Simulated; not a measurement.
# Er2Sr2V2Se6, PBE: a self-consistent calculation at fixed positions

Program: an electronic-structure code (development build), plane waves with its own PAW datasets. The cell is a known structure type with other elements put in, then strained and with its atoms displaced. It was generated, and needn't be a real material.

## Input

Lengths are in Å, energies in eV and positions fractional. Keys for the starting density, mixing and convergence are left out.

```yaml
crystal:
  lattice:
    - [4.164148, 0.003854, 0.011893]
    - [2.075713, -6.829828, -0.015787]
    - [-0.030583, -0.033858, -10.633401]
  atoms:
    - { symbol: Er, position: [0.050755, 0.012368, 0.994816] }
    - { symbol: Er, position: [0.003305, 0.007196, 0.510057] }
    - { symbol: Sr, position: [0.747949, 0.499093, 0.732179] }
    - { symbol: Sr, position: [0.263666, 0.467513, 0.271863] }
    - { symbol: V, position: [0.47102, 0.051842, 0.75027] }
    - { symbol: V, position: [0.526274, 0.930646, 0.253464] }
    - { symbol: Se, position: [0.42566, 0.217223, 0.945207] }
    - { symbol: Se, position: [0.606267, 0.73435, 0.43493] }
    - { symbol: Se, position: [0.595793, 0.73657, 0.057245] }
    - { symbol: Se, position: [0.31155, 0.254455, 0.573727] }
    - { symbol: Se, position: [0.043039, 0.836448, 0.724162] }
    - { symbol: Se, position: [0.927467, 0.151907, 0.243407] }
kpoints:
  mp_grid: { grid: [5, 3, 2], shift: [0.0, 0.0, 0.0] }
magnetization:
  spin_polarized: false
scf:
  occupations: { method: fermi_dirac }
  lower_state_search: "off"
hamiltonian:
  pseudopotentials: { kind: paw }
  xc: pbe
basis:
  ecutwfc: 420
```

## Result

- Free energy: -69913.9560 eV per cell, -5826.1630 eV per atom (its zero depends on the PAW datasets)
- Energy extrapolated to zero smearing: -69913.3291 eV per cell
- Valence electrons: 186
- k-points at the start of the run: 16
- Spin: not polarised

Electrons near each atom are the smooth valence density's integral over a sphere (radii in Å: Er 1.40, Sr 1.40, V 1.40, Se 1.40). The spheres may overlap, only waves up to 11 Å⁻¹ are summed, and the values aren't ionic charges.

| Atom | Electrons |
|---|---|
| Er 1 | 20.28 |
| Er 2 | 20.21 |
| Sr 3 | 8.01 |
| Sr 4 | 8.00 |
| V 5 | 12.28 |
| V 6 | 12.16 |
| Se 7 | 15.31 |
| Se 8 | 15.18 |
| Se 9 | 15.10 |
| Se 10 | 15.30 |
| Se 11 | 15.27 |
| Se 12 | 15.20 |

Long-wave Fourier components of the smooth valence density, as its integral over the cell times exp(-iG·r), in electrons:

| h k l | d, Å | Re | Im |
|---|---|---|---|
| 0 0 1 | 10.633 | -3.33 | 2.40 |
| 0 1 0 | 6.832 | 61.4 | -2.16 |
| 0 1 1 | 5.764 | 9.16 | -0.09 |
| 0 1 -1 | 5.731 | -1.00 | -6.05 |
| 0 0 2 | 5.317 | 13.3 | -7.25 |
| 0 1 2 | 4.209 | 13.8 | -2.74 |
| 0 1 -2 | 4.183 | 14.4 | 1.01 |
| 1 0 0 | 3.985 | 0.01 | -6.14 |
| 1 1 0 | 3.981 | 0.32 | -13.1 |
| 1 0 -1 | 3.741 | -22.3 | -3.75 |
| 1 1 -1 | 3.733 | 21.4 | -0.06 |
| 1 1 1 | 3.724 | -18.8 | -5.65 |
| 1 0 1 | 3.723 | 4.45 | 4.90 |
| 0 0 3 | 3.544 | 14.7 | 5.99 |

This state isn't known to be the ground state.
